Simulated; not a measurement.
# Ga4Au4Ca4, r2SCAN: a self-consistent calculation at fixed positions

Program: an electronic-structure code (development build), plane waves with its own PAW datasets. The cell matches entry 1510615 of the Crystallography Open Database, at 1.009 times its volume per atom.

## Input

Lengths are in Å, energies in eV and positions fractional. Keys for the starting density, mixing and convergence are left out.

```yaml
crystal:
  lattice:
    - [7.303645, 0.0, 0.0]
    - [0.0, 4.555501, 0.0]
    - [0.0, 0.0, 7.755986]
  atoms:
    - { symbol: Ga, position: [0.1807, 0.25, 0.0792] }
    - { symbol: Ga, position: [0.3193, 0.75, 0.5792] }
    - { symbol: Ga, position: [0.6807, 0.25, 0.4208] }
    - { symbol: Ga, position: [0.8193, 0.75, 0.9208] }
    - { symbol: Au, position: [0.2947, 0.25, 0.4063] }
    - { symbol: Au, position: [0.2053, 0.75, 0.9063] }
    - { symbol: Au, position: [0.7947, 0.25, 0.0937] }
    - { symbol: Au, position: [0.7053, 0.75, 0.5937] }
    - { symbol: Ca, position: [0.0062, 0.25, 0.6994] }
    - { symbol: Ca, position: [0.4938, 0.75, 0.1994] }
    - { symbol: Ca, position: [0.5062, 0.25, 0.8006] }
    - { symbol: Ca, position: [0.9938, 0.75, 0.3006] }
kpoints:
  mp_grid: { grid: [3, 4, 3], shift: [0.0, 0.0, 0.0] }
magnetization:
  spin_polarized: false
scf:
  occupations: { method: fermi_dirac, width: 0.1171 }
  lower_state_search: "off"
hamiltonian:
  pseudopotentials: { kind: paw }
  xc: r2scan
basis:
  ecutwfc: 500
```

## Result

- Free energy: -75111.1311 eV per cell, -6259.2609 eV per atom (its zero depends on the PAW datasets)
- Energy extrapolated to zero smearing: -75110.9971 eV per cell
- Valence electrons: 168
- k-points at the start of the run: 12
- Spin: not polarised

Electrons near each atom are the smooth valence density's integral over a sphere (radii in Å: Ga 1.40, Au 1.40, Ca 1.40). The spheres may overlap, only waves up to 11 Å⁻¹ are summed, and the values aren't ionic charges.

| Atom | Electrons |
|---|---|
| Ga 1 | 12.06 |
| Ga 2 | 12.06 |
| Ga 3 | 12.06 |
| Ga 4 | 12.06 |
| Au 5 | 17.96 |
| Au 6 | 17.96 |
| Au 7 | 17.96 |
| Au 8 | 17.96 |
| Ca 9 | 8.44 |
| Ca 10 | 8.44 |
| Ca 11 | 8.44 |
| Ca 12 | 8.44 |

Long-wave Fourier components of the smooth valence density, as its integral over the cell times exp(-iG·r), in electrons:

| h k l | d, Å | Re | Im |
|---|---|---|---|
| 1 0 1 | 5.317 | 21.9 | 0.00 |
| 1 0 -1 | 5.317 | 21.9 | 0.00 |
| 0 1 1 | 3.928 | -25.6 | 0.00 |
| 0 1 -1 | 3.928 | 25.6 | 0.00 |
| 0 0 2 | 3.878 | 22.3 | 0.00 |
| 2 0 0 | 3.652 | -46.4 | 0.00 |
| 1 1 1 | 3.459 | 11.1 | 0.00 |
| 1 1 -1 | 3.459 | 11.1 | 0.00 |
| 1 -1 1 | 3.459 | -11.1 | 0.00 |
| 1 -1 -1 | 3.459 | -11.1 | 0.00 |
| 1 0 2 | 3.425 | 16.2 | 0.00 |
| 1 0 -2 | 3.425 | -16.2 | 0.00 |
| 2 0 1 | 3.304 | 2.81 | 0.00 |
| 2 0 -1 | 3.304 | -2.81 | 0.00 |

This state isn't known to be the ground state.
